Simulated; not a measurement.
# Sc3ReC4, a composed functional: a self-consistent calculation at fixed positions

Program: an electronic-structure code (development build), plane waves with its own PAW datasets. The cell is a known structure type with other elements put in, at an estimated volume. It was generated, and needn't be a real material.

## Input

Lengths are in Å, energies in eV and positions fractional. Keys for the starting density, mixing and convergence are left out.

```yaml
crystal:
  lattice:
    - [0.0, 4.504689, 0.0]
    - [3.322424, 0.0, 0.0]
    - [1.661212, 2.252345, -6.213866]
  atoms:
    - { symbol: Sc, position: [0.5, 0.0, 0.0] }
    - { symbol: Sc, position: [0.19002, 0.19002, 0.61996] }
    - { symbol: Sc, position: [0.80998, 0.80998, 0.38004] }
    - { symbol: Re, position: [0.0, 0.5, 0.0] }
    - { symbol: C, position: [0.5298, 0.3708, 0.2584] }
    - { symbol: C, position: [0.2118, 0.3708, 0.2584] }
    - { symbol: C, position: [0.4702, 0.6292, 0.7416] }
    - { symbol: C, position: [0.7882, 0.6292, 0.7416] }
kpoints:
  mp_grid: { grid: [3, 4, 2], shift: [0, 0, 0] }
magnetization:
  spin_polarized: false
scf:
  occupations: { method: gaussian, width: 0.1578 }
hamiltonian:
  pseudopotentials: { kind: paw }
  xc: { exchange: pbe, correlation: pbe, exx: { coeff: 0.1 } }
basis:
  ecutwfc: 420
```

## Result

The hybrid ran on the mesh above. Its free energy and density were then corrected to a 4×6×3 mesh, by adding the change that a PBE run showed between the two meshes.

- Free energy: -18282.7106 eV per cell, -2285.3388 eV per atom (its zero depends on the PAW datasets)
- Valence electrons: 64
- k-points at the start of the run: 14
- Spin: not polarised

Electrons near each atom are the smooth valence density's integral over a sphere (radii in Å: Sc 1.40, Re 1.40, C 1.06). The spheres may overlap, only waves up to 11 Å⁻¹ are summed, and the values aren't ionic charges.

| Atom | Electrons |
|---|---|
| Sc 1 | 10.04 |
| Sc 2 | 9.87 |
| Sc 3 | 9.87 |
| Re 4 | 13.93 |
| C 5 | 4.16 |
| C 6 | 4.16 |
| C 7 | 4.16 |
| C 8 | 4.16 |

Long-wave Fourier components of the smooth valence density, as its integral over the cell times exp(-iG·r), in electrons:

| h k l | d, Å | Re | Im |
|---|---|---|---|
| 0 0 1 | 6.214 | 7.87 | 0.00 |
| 1 0 0 | 4.235 | 4.33 | 0.00 |
| 1 0 1 | 4.235 | 4.33 | 0.00 |
| 0 1 0 | 3.210 | -4.08 | 0.00 |
| 0 1 1 | 3.210 | -4.08 | 0.00 |
| 0 0 2 | 3.107 | 6.29 | 0.00 |
| 1 0 2 | 3.049 | -5.82 | 0.00 |
| 1 0 -1 | 3.049 | -5.81 | 0.00 |
| 1 1 1 | 2.674 | 3.08 | 0.00 |
| 1 -1 0 | 2.674 | 3.09 | 0.00 |
| 0 1 2 | 2.592 | -5.15 | 0.00 |
| 0 1 -1 | 2.592 | -5.15 | 0.00 |
| 1 1 0 | 2.456 | -19.5 | 0.00 |
| 1 1 2 | 2.456 | -19.5 | 0.00 |

This state isn't known to be the ground state.
